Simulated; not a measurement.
# Tl2Gd4, PBE: a self-consistent calculation at fixed positions

Program: an electronic-structure code (development build), plane waves with its own PAW datasets. The cell matches entry 1522647 of the Crystallography Open Database, at 1.049 times its volume per atom.

## Input

Lengths are in Å, energies in eV and positions fractional. Keys for the starting density, mixing and convergence are left out.

```yaml
crystal:
  lattice:
    - [5.48576143, 0.0, 0.0]
    - [-2.74288071, 4.75080758, 0.0]
    - [0.0, 0.0, 6.84323082]
  atoms:
    - { symbol: Tl, position: [0.3333, 0.6667, 0.25] }
    - { symbol: Tl, position: [0.6666, 0.3333, 0.75] }
    - { symbol: Gd, position: [0.3333, 0.6667, 0.75], spin: 7.0 }
    - { symbol: Gd, position: [0.6666, 0.3333, 0.25], spin: 7.0 }
    - { symbol: Gd, position: [0.0, 0.0, 0.0], spin: 7.0 }
    - { symbol: Gd, position: [0.0, 0.0, 0.5], spin: 7.0 }
kpoints:
  mp_grid: { grid: [4, 4, 3], shift: [0.0, 0.0, 0.0] }
magnetization:
  spin_polarized: true
scf:
  occupations: { method: fermi_dirac }
hamiltonian:
  pseudopotentials: { kind: paw }
  xc: pbe
basis:
  ecutwfc: 420
```

## Result

- Free energy: -60219.1668 eV per cell, -10036.5278 eV per atom (its zero depends on the PAW datasets)
- Energy extrapolated to zero smearing: -60219.0240 eV per cell
- Valence electrons: 98
- k-points at the start of the run: 14
- Spin: collinear
- Total spin moment of the cell: about 29.9 μB

Electrons near each atom are the smooth valence density's integral over a sphere (radii in Å: Tl 1.40, Gd 1.40). The spheres may overlap, only waves up to 11 Å⁻¹ are summed, and the values aren't ionic charges. The spin moments are the program's own, from other spheres that don't overlap.

| Atom | Electrons | Spin moment, μB |
|---|---|---|
| Tl 1 | 11.41 | -0.04 |
| Tl 2 | 11.41 | -0.04 |
| Gd 3 | 15.70 | 7.10 |
| Gd 4 | 15.70 | 7.10 |
| Gd 5 | 15.71 | 7.30 |
| Gd 6 | 15.71 | 7.30 |

Long-wave Fourier components of the smooth valence density, as its integral over the cell times exp(-iG·r), in electrons:

| h k l | d, Å | Re | Im |
|---|---|---|---|
| 1 0 0 | 4.751 | 4.00 | -0.01 |
| 1 -1 0 | 4.751 | 4.00 | -0.01 |
| 0 1 0 | 4.751 | 4.01 | 0.00 |
| 1 0 1 | 3.903 | 6.48 | 0.00 |
| 1 0 -1 | 3.903 | -6.48 | 0.00 |
| 1 -1 1 | 3.903 | -6.48 | 0.00 |
| 1 -1 -1 | 3.903 | 6.48 | 0.00 |
| 0 1 1 | 3.903 | -6.48 | 0.00 |
| 0 1 -1 | 3.903 | 6.48 | 0.00 |
| 0 0 2 | 3.422 | -15.9 | 0.00 |
| 1 0 2 | 2.776 | 35.3 | 0.01 |
| 1 0 -2 | 2.776 | 35.3 | 0.01 |
| 1 -1 2 | 2.776 | 35.3 | 0.01 |
| 1 -1 -2 | 2.776 | 35.3 | 0.01 |

This state isn't known to be the ground state.
